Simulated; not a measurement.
# F4Yb2H2, PBE: a self-consistent calculation at fixed positions

Program: an electronic-structure code (development build), plane waves with its own PAW datasets. The cell is a known structure type with other elements put in, then strained and with its atoms displaced. It was generated, and needn't be a real material.

## Input

Lengths are in Å, energies in eV and positions fractional. Keys for the starting density, mixing and convergence are left out.

```yaml
crystal:
  lattice:
    - [6.089143, 0.106924, 0.050839]
    - [0.065211, 3.874047, 0.140604]
    - [-1.429085, 0.132571, 4.111815]
  atoms:
    - { symbol: F, position: [0.567373, 0.753569, 0.752402] }
    - { symbol: F, position: [0.430844, 0.247146, 0.253424] }
    - { symbol: Yb, position: [0.1905, 0.747759, 0.333418] }
    - { symbol: Yb, position: [0.809073, 0.244686, 0.671668] }
    - { symbol: F, position: [0.052772, 0.755817, 0.771781] }
    - { symbol: F, position: [0.949003, 0.251324, 0.232685] }
    - { symbol: H, position: [0.577951, 0.754272, 0.98496] }
    - { symbol: H, position: [0.419669, 0.246043, 0.015784] }
kpoints:
  mp_grid: { grid: [3, 5, 5], shift: [0.5, 0.5, 0.0] }
magnetization:
  spin_polarized: true
scf:
  occupations: { method: fermi_dirac }
hamiltonian:
  pseudopotentials: { kind: paw }
  xc: pbe
basis:
  ecutwfc: 420
```

## Result

- Free energy: -30859.4311 eV per cell, -3857.4289 eV per atom (its zero depends on the PAW datasets)
- Energy extrapolated to zero smearing: -30859.3843 eV per cell
- Valence electrons: 78
- k-points at the start of the run: 38
- Spin: collinear, with every site's spin moment under 0.01 μB

Electrons near each atom are the smooth valence density's integral over a sphere (radii in Å: F 0.96, Yb 1.40, H 0.66). The spheres may overlap, only waves up to 11 Å⁻¹ are summed, and the values aren't ionic charges.

| Atom | Electrons |
|---|---|
| F 1 | 6.84 |
| F 2 | 6.83 |
| Yb 3 | 22.14 |
| Yb 4 | 22.14 |
| F 5 | 6.75 |
| F 6 | 6.74 |
| H 7 | 0.96 |
| H 8 | 0.91 |

Long-wave Fourier components of the smooth valence density, as its integral over the cell times exp(-iG·r), in electrons:

| h k l | d, Å | Re | Im |
|---|---|---|---|
| 1 0 0 | 5.761 | 14.4 | -0.13 |
| 0 0 1 | 4.115 | -15.8 | 0.28 |
| 1 0 -1 | 4.017 | 25.5 | 0.51 |
| 0 1 0 | 3.864 | 0.83 | -0.01 |
| 1 1 0 | 3.297 | 30.8 | 0.71 |
| 1 -1 0 | 3.128 | -29.9 | 0.67 |
| 1 0 1 | 2.931 | -33.0 | 0.43 |
| 0 1 1 | 2.927 | 7.06 | 0.82 |
| 2 0 0 | 2.881 | -7.81 | -0.07 |
| 1 -1 -1 | 2.832 | 24.5 | -0.23 |
| 2 0 -1 | 2.827 | 17.6 | 0.33 |
| 1 1 -1 | 2.740 | -23.5 | -1.32 |
| 0 1 -1 | 2.718 | -6.81 | -1.02 |
| 1 1 1 | 2.433 | -4.55 | 0.20 |

This state isn't known to be the ground state.
